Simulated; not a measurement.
# S8Tl6Ta2, r2SCAN: a self-consistent calculation at fixed positions

Program: an electronic-structure code (development build), plane waves with its own PAW datasets. The cell is a slab in vacuum. It was generated, and needn't be a real material.

## Input

Lengths are in Å, energies in eV and positions fractional. Keys for the starting density, mixing and convergence are left out.

```yaml
crystal:
  lattice:
    - [10.948027, 0.0, 0.0]
    - [0.149878, 6.719543, 0.0]
    - [0.0, 0.0, 16.420931]
  atoms:
    - { symbol: S, position: [0.124565, 0.194404, 0.087327] }
    - { symbol: S, position: [0.623198, 0.855528, 0.288015] }
    - { symbol: S, position: [0.811066, 0.87225, 0.077039] }
    - { symbol: S, position: [0.304669, 0.521536, 0.275093] }
    - { symbol: S, position: [0.625212, 0.378922, 0.152209] }
    - { symbol: S, position: [0.128529, 0.044123, 0.346697] }
    - { symbol: S, position: [0.440935, 0.858901, 0.075995] }
    - { symbol: S, position: [0.941628, 0.511711, 0.272033] }
    - { symbol: Tl, position: [0.373404, 0.413259, 0.051692] }
    - { symbol: Tl, position: [0.871571, 0.064879, 0.246887] }
    - { symbol: Tl, position: [0.878395, 0.422811, 0.047763] }
    - { symbol: Tl, position: [0.377561, 0.056355, 0.247437] }
    - { symbol: Tl, position: [0.122164, 0.732622, 0.152122] }
    - { symbol: Tl, position: [0.624955, 0.394053, 0.343741] }
    - { symbol: Ta, position: [0.625803, 0.734908, 0.146478] }
    - { symbol: Ta, position: [0.124434, 0.391612, 0.343129] }
kpoints:
  mp_grid: { grid: [2, 3, 1], shift: [0.5, 0.0, 0.0] }
magnetization:
  spin_polarized: false
scf:
  occupations: { method: fermi_dirac }
  lower_state_search: "off"
hamiltonian:
  pseudopotentials: { kind: paw }
  xc: r2scan
basis:
  ecutwfc: 500
```

## Result

- Free energy: -95891.6319 eV per cell, -5993.2270 eV per atom (its zero depends on the PAW datasets)
- Energy extrapolated to zero smearing: -95891.4913 eV per cell
- Valence electrons: 152
- k-points at the start of the run: 3
- Spin: not polarised

Electrons near each atom are the smooth valence density's integral over a sphere (radii in Å: S 1.32, Tl 1.40, Ta 1.40). The spheres may overlap, only waves up to 11 Å⁻¹ are summed, and the values aren't ionic charges.

| Atom | Electrons |
|---|---|
| S 1 | 5.02 |
| S 2 | 5.24 |
| S 3 | 5.17 |
| S 4 | 5.20 |
| S 5 | 5.26 |
| S 6 | 5.26 |
| S 7 | 5.20 |
| S 8 | 5.21 |
| Tl 9 | 11.12 |
| Tl 10 | 11.14 |
| Tl 11 | 11.12 |
| Tl 12 | 11.15 |
| Tl 13 | 11.12 |
| Tl 14 | 11.09 |
| Ta 15 | 10.93 |
| Ta 16 | 10.94 |

Long-wave Fourier components of the smooth valence density, as its integral over the cell times exp(-iG·r), in electrons:

| h k l | d, Å | Re | Im |
|---|---|---|---|
| 0 0 1 | 16.421 | 38.0 | -110 |
| 1 0 0 | 10.945 | 0.36 | -0.02 |
| 1 0 1 | 9.108 | -3.06 | 3.63 |
| 1 0 -1 | 9.108 | -2.86 | 3.64 |
| 0 0 2 | 8.210 | -30.7 | -23.5 |
| 0 1 0 | 6.720 | -14.9 | -8.00 |
| 1 0 2 | 6.568 | 5.31 | 4.63 |
| 1 0 -2 | 6.568 | -4.64 | -4.74 |
| 0 1 1 | 6.219 | -9.71 | 13.1 |
| 0 1 -1 | 6.219 | -2.90 | 6.68 |
| 1 1 0 | 5.784 | -6.61 | -6.77 |
| 1 -1 0 | 5.670 | 5.64 | 6.26 |
| 0 0 3 | 5.474 | 20.2 | -10.9 |
| 2 0 0 | 5.473 | 0.30 | -5.80 |

This state isn't known to be the ground state.
